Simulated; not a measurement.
# WBa2ZnPt6, a composed functional: a self-consistent calculation at fixed positions

Program: an electronic-structure code (development build), plane waves with its own PAW datasets. The cell is disordered. It was generated, and needn't be a real material.

## Input

Lengths are in Å, energies in eV and positions fractional. Keys for the starting density, mixing and convergence are left out.

```yaml
crystal:
  lattice:
    - [5.961166, -0.024737, 0.183668]
    - [-0.879263, 5.660336, -0.729412]
    - [1.675861, 0.436241, 5.528578]
  atoms:
    - { symbol: W, position: [0.033617, 0.065438, 0.056495] }
    - { symbol: Ba, position: [0.018222, 0.568912, 0.127183] }
    - { symbol: Ba, position: [0.906282, 0.959458, 0.592115] }
    - { symbol: Zn, position: [0.90131, 0.484697, 0.680135] }
    - { symbol: Pt, position: [0.290723, 0.298838, 0.307585] }
    - { symbol: Pt, position: [0.551919, 0.602692, 0.477612] }
    - { symbol: Pt, position: [0.424583, 0.350347, 0.826431] }
    - { symbol: Pt, position: [0.649425, 0.204352, 0.370223] }
    - { symbol: Pt, position: [0.57891, 0.840095, 0.138345] }
    - { symbol: Pt, position: [0.36192, 0.94494, 0.670656] }
kpoints:
  mp_grid: { grid: [3, 3, 4], shift: [0.5, 0.5, 0.5] }
magnetization:
  spin_polarized: false
scf:
  occupations: { method: fermi_dirac, width: 0.1498 }
  lower_state_search: "off"
hamiltonian:
  pseudopotentials: { kind: paw }
  xc: { exchange: { rpbe: 0.86, pbe: 0.14 }, correlation: pbesol }
basis:
  ecutwfc: 420
```

## Result

- Free energy: -100972.1194 eV per cell, -10097.2119 eV per atom (its zero depends on the PAW datasets)
- Energy extrapolated to zero smearing: -100971.8838 eV per cell
- Valence electrons: 154
- k-points at the start of the run: 18
- Spin: not polarised

Electrons near each atom are the smooth valence density's integral over a sphere (radii in Å: W 1.40, Ba 1.40, Zn 1.40, Pt 1.40). The spheres may overlap, only waves up to 11 Å⁻¹ are summed, and the values aren't ionic charges.

| Atom | Electrons |
|---|---|
| W 1 | 12.61 |
| Ba 2 | 7.76 |
| Ba 3 | 7.73 |
| Zn 4 | 11.25 |
| Pt 5 | 17.29 |
| Pt 6 | 17.62 |
| Pt 7 | 17.30 |
| Pt 8 | 17.66 |
| Pt 9 | 17.12 |
| Pt 10 | 17.41 |

Long-wave Fourier components of the smooth valence density, as its integral over the cell times exp(-iG·r), in electrons:

| h k l | d, Å | Re | Im |
|---|---|---|---|
| 0 1 0 | 5.695 | 1.42 | -15.3 |
| 1 0 0 | 5.599 | -32.0 | -2.09 |
| 0 0 1 | 5.487 | -16.2 | -7.86 |
| 1 0 1 | 4.714 | 25.6 | -5.05 |
| 1 -1 0 | 4.303 | 14.7 | -1.73 |
| 0 1 -1 | 4.038 | 14.7 | 7.06 |
| 1 -1 1 | 3.941 | 28.5 | 0.34 |
| 0 1 1 | 3.870 | 3.43 | -1.74 |
| 1 1 0 | 3.741 | -10.3 | -4.53 |
| 1 0 -1 | 3.426 | 6.50 | -11.0 |
| 1 1 1 | 3.385 | 2.22 | 10.0 |
| 1 -1 -1 | 3.014 | -12.4 | 16.0 |
| 2 0 1 | 2.880 | -26.2 | 3.57 |
| 1 1 -1 | 2.862 | -14.9 | 1.29 |

This state isn't known to be the ground state.
